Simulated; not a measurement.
# WO3, r2SCANh: a self-consistent calculation at fixed positions

Program: an electronic-structure code (development build), plane waves with its own PAW datasets. The system is an isolated atom, molecule or cluster in a periodic box.

## Input

Lengths are in Å, energies in eV and positions fractional. Keys for the starting density, mixing and convergence are left out.

```yaml
crystal:
  lattice:
    - [11.920407, 0.0, 0.0]
    - [0.0, 10.597036, 0.0]
    - [0.0, 0.0, 12.152434]
  atoms:
    - { symbol: W, position: [0.476199548, 0.492546084, 0.482891529] }
    - { symbol: O, position: [0.374912349, 0.460680728, 0.367754112] }
    - { symbol: O, position: [0.444404005, 0.42173185, 0.632245888] }
    - { symbol: O, position: [0.625087651, 0.57826815, 0.456572374] }
kpoints:
  mp_grid: { grid: [1, 1, 1], shift: [0, 0, 0] }
magnetization:
  spin_polarized: false
scf:
  occupations: { method: fermi_dirac }
hamiltonian:
  pseudopotentials: { kind: paw }
  xc: r2scanh
basis:
  ecutwfc: 500
```

## Result

- Free energy: -12092.5286 eV per cell, -3023.1322 eV per atom (its zero depends on the PAW datasets)
- Valence electrons: 32
- k-points at the start of the run: 1
- Spin: not polarised

Electrons near each atom are the smooth valence density's integral over a sphere (radii in Å: W 1.40, O 0.95). The spheres may overlap, only waves up to 11 Å⁻¹ are summed, and the values aren't ionic charges.

| Atom | Electrons |
|---|---|
| W 1 | 12.22 |
| O 2 | 5.54 |
| O 3 | 5.44 |
| O 4 | 5.43 |

Long-wave Fourier components of the smooth valence density, as its integral over the cell times exp(-iG·r), in electrons:

| h k l | d, Å | Re | Im |
|---|---|---|---|
| 0 0 1 | 12.152 | -26.6 | -2.98 |
| 1 0 0 | 11.920 | -26.8 | -3.91 |
| 0 1 0 | 10.597 | -29.1 | -2.12 |
| 1 0 1 | 8.510 | 21.8 | 3.21 |
| 1 0 -1 | 8.510 | 23.1 | 0.51 |
| 0 1 1 | 7.987 | 26.1 | 3.84 |
| 0 1 -1 | 7.987 | 22.5 | -2.31 |
| 1 1 0 | 7.920 | 20.2 | 6.15 |
| 1 -1 0 | 7.920 | 28.7 | 1.63 |
| 1 1 1 | 6.635 | -18.0 | -4.06 |
| 1 1 -1 | 6.635 | -16.3 | -2.14 |
| 1 -1 1 | 6.635 | -21.4 | -3.06 |
| 1 -1 -1 | 6.635 | -26.6 | 1.23 |
| 0 0 2 | 6.076 | 14.5 | 5.30 |

This state isn't known to be the ground state.
